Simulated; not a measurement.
# Ge2Cl6Rb, PBE: a self-consistent calculation at fixed positions

Program: an electronic-structure code (development build), plane waves with its own PAW datasets. The cell is a crystal's, with a point defect. It was generated, and needn't be a real material.

## Input

Lengths are in Å, energies in eV and positions fractional. Keys for the starting density, mixing and convergence are left out.

```yaml
crystal:
  lattice:
    - [7.854992, 0.053927, -0.013345]
    - [0.046858, 6.777133, 0.006787]
    - [-1.613878, -0.005574, 5.507213]
  atoms:
    - { symbol: Ge, position: [0.110492, 0.246689, 0.060179] }
    - { symbol: Ge, position: [0.863815, 0.766395, 0.928159] }
    - { symbol: Cl, position: [0.132947, 0.258701, 0.671433] }
    - { symbol: Cl, position: [0.88908, 0.763795, 0.362986] }
    - { symbol: Cl, position: [0.295812, 0.00103, 0.19612] }
    - { symbol: Cl, position: [0.685592, 0.483128, 0.826842] }
    - { symbol: Cl, position: [0.687525, 0.99658, 0.806657] }
    - { symbol: Cl, position: [0.311019, 0.473768, 0.17912] }
    - { symbol: Rb, position: [0.710538, 0.233995, 0.323964] }
kpoints:
  mp_grid: { grid: [3, 3, 3], shift: [0.5, 0.5, 0.5] }
magnetization:
  spin_polarized: false
scf:
  occupations: { method: fermi_dirac }
  lower_state_search: "off"
hamiltonian:
  pseudopotentials: { kind: paw }
  xc: pbe
basis:
  ecutwfc: 420
```

## Result

- Free energy: -18342.5977 eV per cell, -2038.0664 eV per atom (its zero depends on the PAW datasets)
- Energy extrapolated to zero smearing: -18342.5185 eV per cell
- Valence electrons: 79
- k-points at the start of the run: 14
- Spin: not polarised

Electrons near each atom are the smooth valence density's integral over a sphere (radii in Å: Ge 1.40, Cl 1.28, Rb 1.40). The spheres may overlap, only waves up to 11 Å⁻¹ are summed, and the values aren't ionic charges.

| Atom | Electrons |
|---|---|
| Ge 1 | 13.01 |
| Ge 2 | 12.91 |
| Cl 3 | 6.19 |
| Cl 4 | 6.15 |
| Cl 5 | 6.23 |
| Cl 6 | 6.19 |
| Cl 7 | 6.34 |
| Cl 8 | 6.23 |
| Rb 9 | 7.45 |

Long-wave Fourier components of the smooth valence density, as its integral over the cell times exp(-iG·r), in electrons:

| h k l | d, Å | Re | Im |
|---|---|---|---|
| 1 0 0 | 7.534 | 16.5 | 7.82 |
| 0 1 0 | 6.777 | 2.53 | -8.94 |
| 0 0 1 | 5.505 | 21.5 | -4.68 |
| 1 0 -1 | 5.200 | 22.1 | -3.00 |
| 1 1 0 | 5.073 | -16.6 | 2.93 |
| 1 -1 0 | 5.004 | 19.6 | 0.43 |
| 0 1 1 | 4.277 | -6.63 | -0.02 |
| 0 1 -1 | 4.268 | 6.18 | 1.45 |
| 1 1 -1 | 4.141 | -12.0 | 3.31 |
| 1 -1 -1 | 4.110 | 15.6 | -2.61 |
| 1 0 1 | 3.945 | -3.79 | -0.84 |
| 2 0 0 | 3.767 | -17.3 | -3.28 |
| 2 0 -1 | 3.623 | -10.0 | -2.77 |
| 1 1 1 | 3.422 | -11.0 | -7.56 |

This state isn't known to be the ground state.
